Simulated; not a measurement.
# SbCs, a composed functional: a self-consistent calculation at fixed positions

Program: an electronic-structure code (development build), plane waves with its own PAW datasets. The cell is a known structure type with other elements put in, at an estimated volume. It was generated, and needn't be a real material.

## Input

Lengths are in Å, energies in eV and positions fractional. Keys for the starting density, mixing and convergence are left out.

```yaml
crystal:
  lattice:
    - [0.0, 3.405642, 3.405642]
    - [3.405642, 0.0, 3.405642]
    - [3.405642, 3.405642, 0.0]
  atoms:
    - { symbol: Sb, position: [0.0, 0.0, 0.0] }
    - { symbol: Cs, position: [0.5, 0.5, 0.5] }
kpoints:
  mp_grid: { grid: [5, 5, 5], shift: [0.0, 0.0, 0.0] }
magnetization:
  spin_polarized: false
scf:
  occupations: { method: fermi_dirac }
  lower_state_search: "off"
hamiltonian:
  pseudopotentials: { kind: paw }
  xc: { exchange: r2scan, correlation: pbesol }
basis:
  ecutwfc: 500
```

## Result

- Free energy: -12202.9575 eV per cell, -6101.4788 eV per atom (its zero depends on the PAW datasets)
- Energy extrapolated to zero smearing: -12202.8833 eV per cell
- Valence electrons: 24
- k-points at the start of the run: 10
- Spin: not polarised

Electrons near each atom are the smooth valence density's integral over a sphere (radii in Å: Sb 1.40, Cs 1.40). The spheres may overlap, only waves up to 11 Å⁻¹ are summed, and the values aren't ionic charges.

| Atom | Electrons |
|---|---|
| Sb 1 | 13.07 |
| Cs 2 | 6.75 |

Long-wave Fourier components of the smooth valence density, as its integral over the cell times exp(-iG·r), in electrons:

| h k l | d, Å | Re | Im |
|---|---|---|---|
| 0 0 1 | 3.933 | 6.20 | 0.00 |
| 0 1 0 | 3.933 | 6.20 | 0.00 |
| 1 0 0 | 3.933 | 6.20 | 0.00 |
| 1 1 1 | 3.933 | 6.20 | 0.00 |
| 0 1 1 | 3.406 | 13.5 | 0.00 |
| 1 0 1 | 3.406 | 13.5 | 0.00 |
| 1 1 0 | 3.406 | 13.5 | 0.00 |
| 1 -1 0 | 2.408 | 8.79 | 0.00 |
| 0 1 -1 | 2.408 | 8.79 | 0.00 |
| 1 0 -1 | 2.408 | 8.79 | 0.00 |
| 1 2 1 | 2.408 | 8.79 | 0.00 |
| 2 1 1 | 2.408 | 8.79 | 0.00 |
| 1 1 2 | 2.408 | 8.79 | 0.00 |
| 0 2 1 | 2.054 | 5.28 | 0.00 |

This state isn't known to be the ground state.
